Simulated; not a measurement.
# Pd3Si3Y2, a composed functional: a self-consistent calculation at fixed positions

Program: an electronic-structure code (development build), plane waves with its own PAW datasets. The cell is a crystal's, with a point defect. It was generated, and needn't be a real material.

## Input

Lengths are in Å, energies in eV and positions fractional. Keys for the starting density, mixing and convergence are left out.

```yaml
crystal:
  lattice:
    - [3.453444, 6.129984, -0.053722]
    - [-3.440202, 6.122339, 0.018638]
    - [-0.035031, -0.009806, 3.528264]
  atoms:
    - { symbol: Pd, position: [0.011564, 0.988406, 0.493849] }
    - { symbol: Si, position: [0.230955, 0.777113, 0.987767] }
    - { symbol: Si, position: [0.734173, 0.024873, 0.030911] }
    - { symbol: Si, position: [0.01827, 0.223759, 0.036363] }
    - { symbol: Pd, position: [0.301217, 0.35787, 0.99746] }
    - { symbol: Pd, position: [0.661499, 0.653064, 0.004272] }
    - { symbol: "Y", position: [0.559292, 0.446534, 0.493284] }
    - { symbol: "Y", position: [0.392565, 0.008243, 0.486198] }
kpoints:
  mp_grid: { grid: [3, 3, 5], shift: [0.0, 0.0, 0.0] }
magnetization:
  spin_polarized: false
scf:
  occupations: { method: fermi_dirac }
  lower_state_search: "off"
hamiltonian:
  pseudopotentials: { kind: paw }
  xc: { exchange: { pbe: 0.14, b88: 0.86 }, correlation: pbe }
basis:
  ecutwfc: 420
```

## Result

- Free energy: -30603.0904 eV per cell, -3825.3863 eV per atom (its zero depends on the PAW datasets)
- Energy extrapolated to zero smearing: -30603.0236 eV per cell
- Valence electrons: 88
- k-points at the start of the run: 23
- Spin: not polarised

Electrons near each atom are the smooth valence density's integral over a sphere (radii in Å: Pd 1.40, Si 1.40, Y 1.40). The spheres may overlap, only waves up to 11 Å⁻¹ are summed, and the values aren't ionic charges.

| Atom | Electrons |
|---|---|
| Pd 1 | 17.90 |
| Si 2 | 3.75 |
| Si 3 | 3.27 |
| Si 4 | 3.53 |
| Pd 5 | 17.39 |
| Pd 6 | 17.45 |
| Y 7 | 9.16 |
| Y 8 | 9.17 |

Long-wave Fourier components of the smooth valence density, as its integral over the cell times exp(-iG·r), in electrons:

| h k l | d, Å | Re | Im |
|---|---|---|---|
| 1 1 0 | 6.126 | 5.92 | -6.93 |
| 1 0 0 | 6.013 | -9.74 | -5.42 |
| 0 1 0 | 6.002 | 1.05 | -1.98 |
| 0 0 1 | 3.528 | 5.33 | -2.03 |
| 2 1 0 | 3.517 | 32.7 | 9.53 |
| 1 2 0 | 3.510 | 26.5 | -0.36 |
| 1 -1 0 | 3.446 | 36.2 | -3.75 |
| 1 0 -1 | 3.070 | -12.2 | 0.90 |
| 1 1 -1 | 3.064 | -21.9 | 2.52 |
| 2 2 0 | 3.063 | 4.64 | 2.29 |
| 0 1 1 | 3.061 | -24.9 | 0.58 |
| 1 1 1 | 3.050 | -23.3 | 2.06 |
| 0 1 -1 | 3.022 | -24.6 | 2.35 |
| 1 0 1 | 3.016 | -11.2 | 0.90 |

This state isn't known to be the ground state.
